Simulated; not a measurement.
# Ba2Zn4, HSE06: a self-consistent calculation at fixed positions

Program: an electronic-structure code (development build), plane waves with its own PAW datasets. The cell is a known structure type with other elements put in, at an estimated volume. It was generated, and needn't be a real material.

## Input

Lengths are in Å, energies in eV and positions fractional. Keys for the starting density, mixing and convergence are left out.

```yaml
crystal:
  lattice:
    - [4.636109, 0.0, 0.0]
    - [0.0, 3.901712, 0.0]
    - [-1.691846, 0.0, 8.275023]
  atoms:
    - { symbol: Ba, position: [0.41978, 0.25, 0.2847] }
    - { symbol: Ba, position: [0.58022, 0.75, 0.7153] }
    - { symbol: Zn, position: [0.82881, 0.25, 0.02234] }
    - { symbol: Zn, position: [0.17119, 0.75, 0.97766] }
    - { symbol: Zn, position: [0.0391, 0.25, 0.6047] }
    - { symbol: Zn, position: [0.9609, 0.75, 0.3953] }
kpoints:
  mp_grid: { grid: [3, 3, 1], shift: [0, 0, 0] }
magnetization:
  spin_polarized: false
scf:
  occupations: { method: fermi_dirac }
hamiltonian:
  pseudopotentials: { kind: paw }
  xc: hse06
basis:
  ecutwfc: 420
```

## Result

The hybrid ran on the mesh above. Its free energy and density were then corrected to a 4×5×2 mesh, by adding the change that a PBE run showed between the two meshes.

- Free energy: -25183.2854 eV per cell, -4197.2142 eV per atom (its zero depends on the PAW datasets)
- Valence electrons: 68
- k-points at the start of the run: 4
- Spin: not polarised

Electrons near each atom are the smooth valence density's integral over a sphere (radii in Å: Ba 1.40, Zn 1.40). The spheres may overlap, only waves up to 11 Å⁻¹ are summed, and the values aren't ionic charges.

| Atom | Electrons |
|---|---|
| Ba 1 | 7.46 |
| Ba 2 | 7.46 |
| Zn 3 | 11.16 |
| Zn 4 | 11.16 |
| Zn 5 | 11.24 |
| Zn 6 | 11.24 |

Long-wave Fourier components of the smooth valence density, as its integral over the cell times exp(-iG·r), in electrons:

| h k l | d, Å | Re | Im |
|---|---|---|---|
| 0 0 1 | 8.275 | 0.86 | 0.00 |
| 1 0 0 | 4.542 | 18.8 | 0.00 |
| 1 0 -1 | 4.368 | -3.85 | 0.00 |
| 0 0 2 | 4.138 | 14.0 | 0.00 |
| 1 0 1 | 3.683 | -3.09 | 0.00 |
| 0 1 1 | 3.529 | 0.06 | 0.00 |
| 0 1 -1 | 3.529 | -0.06 | 0.00 |
| 1 0 -2 | 3.419 | 17.4 | 0.00 |
| 1 1 0 | 2.960 | 7.40 | 0.00 |
| 1 -1 0 | 2.960 | -7.40 | 0.00 |
| 1 1 -1 | 2.910 | 4.04 | 0.00 |
| 1 -1 -1 | 2.910 | -4.04 | 0.00 |
| 0 1 2 | 2.839 | -17.7 | 0.00 |
| 0 1 -2 | 2.839 | 17.7 | 0.00 |

This state isn't known to be the ground state.
